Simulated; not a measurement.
# SeC, r2SCAN: a self-consistent calculation at fixed positions

Program: an electronic-structure code (development build), plane waves with its own PAW datasets. The cell is a known structure type with other elements put in, then strained and with its atoms displaced. It was generated, and needn't be a real material.

## Input

Lengths are in Å, energies in eV and positions fractional. Keys for the starting density, mixing and convergence are left out.

```yaml
crystal:
  lattice:
    - [0.011316, 2.4737, 2.363163]
    - [2.458731, 0.025986, 2.348493]
    - [2.445791, 2.44609, 0.038926]
  atoms:
    - { symbol: Se, position: [0.501833, 0.492331, 0.537607] }
    - { symbol: C, position: [0.010161, 0.989011, 0.958634] }
kpoints:
  mp_grid: { grid: [6, 6, 7], shift: [0.0, 0.0, 0.5] }
magnetization:
  spin_polarized: false
scf:
  occupations: { method: fermi_dirac }
  lower_state_search: "off"
hamiltonian:
  pseudopotentials: { kind: paw }
  xc: r2scan
basis:
  ecutwfc: 500
```

## Result

- Free energy: -5725.8535 eV per cell, -2862.9267 eV per atom (its zero depends on the PAW datasets)
- Energy extrapolated to zero smearing: -5725.8472 eV per cell
- Valence electrons: 20
- k-points at the start of the run: 128
- Spin: not polarised

Electrons near each atom are the smooth valence density's integral over a sphere (radii in Å: Se 1.40, C 1.06). The spheres may overlap, only waves up to 11 Å⁻¹ are summed, and the values aren't ionic charges.

| Atom | Electrons |
|---|---|
| Se 1 | 14.90 |
| C 2 | 3.37 |

Long-wave Fourier components of the smooth valence density, as its integral over the cell times exp(-iG·r), in electrons:

| h k l | d, Å | Re | Im |
|---|---|---|---|
| 1 1 1 | 2.811 | -8.11 | 2.55 |
| 1 0 0 | 2.793 | -8.23 | -0.01 |
| 0 1 0 | 2.770 | -8.19 | -0.35 |
| 0 0 1 | 2.749 | -7.93 | 2.85 |
| 0 1 1 | 2.446 | 10.8 | -1.20 |
| 1 0 1 | 2.446 | 10.7 | -1.96 |
| 1 1 0 | 2.336 | 10.5 | 0.34 |
| 1 -1 0 | 1.731 | 7.40 | -0.49 |
| 1 1 2 | 1.729 | 6.65 | -2.49 |
| 2 1 1 | 1.709 | 7.08 | -1.26 |
| 1 2 1 | 1.698 | 7.07 | -0.79 |
| 1 0 -1 | 1.681 | 6.88 | 1.26 |
| 0 1 -1 | 1.671 | 6.74 | 1.70 |
| 2 1 2 | 1.479 | -4.66 | 2.49 |

This state isn't known to be the ground state.
